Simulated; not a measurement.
# Sb8Rh4, a composed functional: a self-consistent calculation at fixed positions

Program: an electronic-structure code (development build), plane waves with its own PAW datasets. The cell matches entry 1540266 of the Crystallography Open Database, at 1.017 times its volume per atom.

## Input

Lengths are in Å, energies in eV and positions fractional. Keys for the starting density, mixing and convergence are left out.

```yaml
crystal:
  lattice:
    - [6.65319045, 0.0, 0.0]
    - [0.0, 6.59687225, 0.0]
    - [-3.03380094, 0.0, 6.00045249]
  atoms:
    - { symbol: Sb, position: [0.16, 0.633, 0.373] }
    - { symbol: Sb, position: [0.84, 0.133, 0.127] }
    - { symbol: Sb, position: [0.84, 0.367, 0.627] }
    - { symbol: Sb, position: [0.16, 0.867, 0.873] }
    - { symbol: Sb, position: [0.35, 0.36, 0.173] }
    - { symbol: Sb, position: [0.65, 0.86, 0.327] }
    - { symbol: Sb, position: [0.65, 0.64, 0.827] }
    - { symbol: Sb, position: [0.35, 0.14, 0.673] }
    - { symbol: Rh, position: [0.277, 0.0, 0.288] }
    - { symbol: Rh, position: [0.723, 0.5, 0.212] }
    - { symbol: Rh, position: [0.723, 0.0, 0.712] }
    - { symbol: Rh, position: [0.277, 0.5, 0.788] }
kpoints:
  mp_grid: { grid: [3, 3, 3], shift: [0.5, 0.5, 0.5] }
magnetization:
  spin_polarized: false
scf:
  occupations: { method: methfessel_paxton, width: 0.0128 }
  lower_state_search: "off"
hamiltonian:
  pseudopotentials: { kind: paw }
  xc: { exchange: r2scan, correlation: pbe }
basis:
  ecutwfc: 500
```

## Result

- Free energy: -77654.8253 eV per cell, -6471.2354 eV per atom (its zero depends on the PAW datasets)
- Energy extrapolated to zero smearing: -77654.8253 eV per cell
- Valence electrons: 188
- k-points at the start of the run: 10
- Spin: not polarised

Electrons near each atom are the smooth valence density's integral over a sphere (radii in Å: Sb 1.40, Rh 1.40). The spheres may overlap, only waves up to 11 Å⁻¹ are summed, and the values aren't ionic charges.

| Atom | Electrons |
|---|---|
| Sb 1 | 13.13 |
| Sb 2 | 13.13 |
| Sb 3 | 13.13 |
| Sb 4 | 13.13 |
| Sb 5 | 13.23 |
| Sb 6 | 13.23 |
| Sb 7 | 13.23 |
| Sb 8 | 13.23 |
| Rh 9 | 16.51 |
| Rh 10 | 16.51 |
| Rh 11 | 16.51 |
| Rh 12 | 16.51 |

Long-wave Fourier components of the smooth valence density, as its integral over the cell times exp(-iG·r), in electrons:

| h k l | d, Å | Re | Im |
|---|---|---|---|
| 1 0 0 | 5.937 | -12.7 | 0.00 |
| 0 1 1 | 4.439 | -5.07 | 0.00 |
| 0 1 -1 | 4.439 | -5.07 | 0.00 |
| 1 1 0 | 4.413 | 0.17 | 0.00 |
| 1 -1 0 | 4.413 | -0.17 | 0.00 |
| 1 1 -1 | 4.312 | 34.2 | 0.00 |
| 1 -1 -1 | 4.312 | 34.2 | 0.00 |
| 1 0 -2 | 3.356 | -8.75 | 0.00 |
| 0 2 0 | 3.298 | 35.4 | 0.00 |
| 1 1 1 | 3.094 | 6.34 | 0.00 |
| 1 -1 1 | 3.094 | 6.34 | 0.00 |
| 0 0 2 | 3.000 | -59.4 | 0.00 |
| 1 1 -2 | 2.991 | 12.8 | 0.00 |
| 1 -1 -2 | 2.991 | -12.8 | 0.00 |

This state isn't known to be the ground state.
